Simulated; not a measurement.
# Se, a composed functional: a self-consistent calculation at fixed positions

Program: an electronic-structure code (development build), plane waves with its own PAW datasets. The system is an isolated atom, molecule or cluster in a periodic box.

## Input

Lengths are in Å, energies in eV and positions fractional. Keys for the starting density, mixing and convergence are left out.

```yaml
crystal:
  lattice:
    - [8.400779, 0.0, 0.0]
    - [0.0, 9.985059, 0.0]
    - [0.0, 0.0, 10.256037]
  atoms:
    - { symbol: Se, position: [0.362599, 0.577423, 0.012535] }
kpoints:
  mp_grid: { grid: [1, 1, 1], shift: [0.0, 0.0, 0.0] }
magnetization:
  spin_polarized: false
scf:
  occupations: { method: gaussian, width: 0.0192 }
  lower_state_search: "off"
hamiltonian:
  pseudopotentials: { kind: paw }
  xc:
    exchange: { pbe: { weight: 1.0, kappa: 1.243, mu: 0.1908 } }
    correlation: pbesol
basis:
  ecutwfc: 420
```

## Result

- Free energy: -5460.6415 eV per cell, -5460.6415 eV per atom (its zero depends on the PAW datasets)
- Energy extrapolated to zero smearing: -5460.6267 eV per cell
- Valence electrons: 16
- k-points at the start of the run: 1
- Spin: not polarised

Electrons near each atom are the smooth valence density's integral over a sphere (radii in Å: Se 1.40). The spheres may overlap, only waves up to 11 Å⁻¹ are summed, and the values aren't ionic charges.

| Atom | Electrons |
|---|---|
| Se 1 | 14.46 |

Long-wave Fourier components of the smooth valence density, as its integral over the cell times exp(-iG·r), in electrons:

| h k l | d, Å | Re | Im |
|---|---|---|---|
| 0 0 1 | 10.256 | 15.3 | -1.21 |
| 0 1 0 | 9.985 | -13.5 | 7.16 |
| 1 0 0 | 8.401 | -9.78 | -11.4 |
| 0 1 1 | 7.154 | -12.4 | 7.88 |
| 0 1 -1 | 7.154 | -13.5 | 5.83 |
| 1 0 1 | 6.499 | -10.2 | -10.2 |
| 1 0 -1 | 6.499 | -8.51 | -11.7 |
| 1 1 0 | 6.428 | 13.4 | 5.31 |
| 1 -1 0 | 6.428 | 3.17 | 14.1 |
| 1 1 1 | 5.447 | 13.3 | 4.09 |
| 1 1 -1 | 5.447 | 12.5 | 6.12 |
| 1 -1 1 | 5.447 | 4.11 | 13.3 |
| 1 -1 -1 | 5.447 | 1.97 | 13.8 |
| 0 0 2 | 5.128 | 13.5 | -2.15 |

This state isn't known to be the ground state.
